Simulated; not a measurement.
# Cu2Ge2Sc2, PBE: a self-consistent calculation at fixed positions

Program: an electronic-structure code (development build), plane waves with its own PAW datasets. The cell is a known structure type with other elements put in, at an estimated volume. It was generated, and needn't be a real material.

## Input

Lengths are in Å, energies in eV and positions fractional. Keys for the starting density, mixing and convergence are left out.

```yaml
crystal:
  lattice:
    - [4.042011, 0.0, 0.0]
    - [-2.021005, 3.500486, 0.0]
    - [0.0, 0.0, 7.62037]
  atoms:
    - { symbol: Cu, position: [0.3333, 0.6667, 0.75] }
    - { symbol: Cu, position: [0.6666, 0.3333, 0.25] }
    - { symbol: Ge, position: [0.3333, 0.6667, 0.25] }
    - { symbol: Ge, position: [0.6666, 0.3333, 0.75] }
    - { symbol: Sc, position: [0.0, 0.0, 0.0] }
    - { symbol: Sc, position: [0.0, 0.0, 0.5] }
kpoints:
  mp_grid: { grid: [5, 5, 3], shift: [0.0, 0.0, 0.0] }
magnetization:
  spin_polarized: false
scf:
  occupations: { method: fermi_dirac }
  lower_state_search: "off"
hamiltonian:
  pseudopotentials: { kind: paw }
  xc: pbe
basis:
  ecutwfc: 420
```

## Result

- Free energy: -26115.2103 eV per cell, -4352.5351 eV per atom (its zero depends on the PAW datasets)
- Energy extrapolated to zero smearing: -26115.1525 eV per cell
- Valence electrons: 88
- k-points at the start of the run: 18
- Spin: not polarised

Electrons near each atom are the smooth valence density's integral over a sphere (radii in Å: Cu 1.40, Ge 1.40, Sc 1.40). The spheres may overlap, only waves up to 11 Å⁻¹ are summed, and the values aren't ionic charges.

| Atom | Electrons |
|---|---|
| Cu 1 | 18.81 |
| Cu 2 | 18.81 |
| Ge 3 | 13.21 |
| Ge 4 | 13.21 |
| Sc 5 | 9.32 |
| Sc 6 | 9.32 |

Long-wave Fourier components of the smooth valence density, as the integral over the cell of the density times exp(-iG·r), in electrons:

| h k l | d, Å | Re | Im |
|---|---|---|---|
| 0 0 2 | 3.810 | -38.8 | 0.00 |
| 0 1 0 | 3.501 | -11.9 | 0.00 |
| 1 -1 0 | 3.501 | -11.9 | -0.01 |
| 1 0 0 | 3.501 | -11.9 | -0.01 |
| 0 1 1 | 3.181 | -8.50 | 0.00 |
| 0 1 -1 | 3.181 | 8.50 | 0.00 |
| 1 -1 1 | 3.181 | -8.50 | 0.00 |
| 1 -1 -1 | 3.181 | 8.50 | 0.00 |
| 1 0 1 | 3.181 | 8.50 | 0.00 |
| 1 0 -1 | 3.181 | -8.50 | 0.00 |
| 0 1 2 | 2.578 | 33.1 | 0.00 |
| 0 1 -2 | 2.578 | 33.1 | 0.00 |
| 1 -1 2 | 2.578 | 33.1 | 0.01 |
| 1 -1 -2 | 2.578 | 33.1 | 0.01 |

This state isn't known to be the ground state.
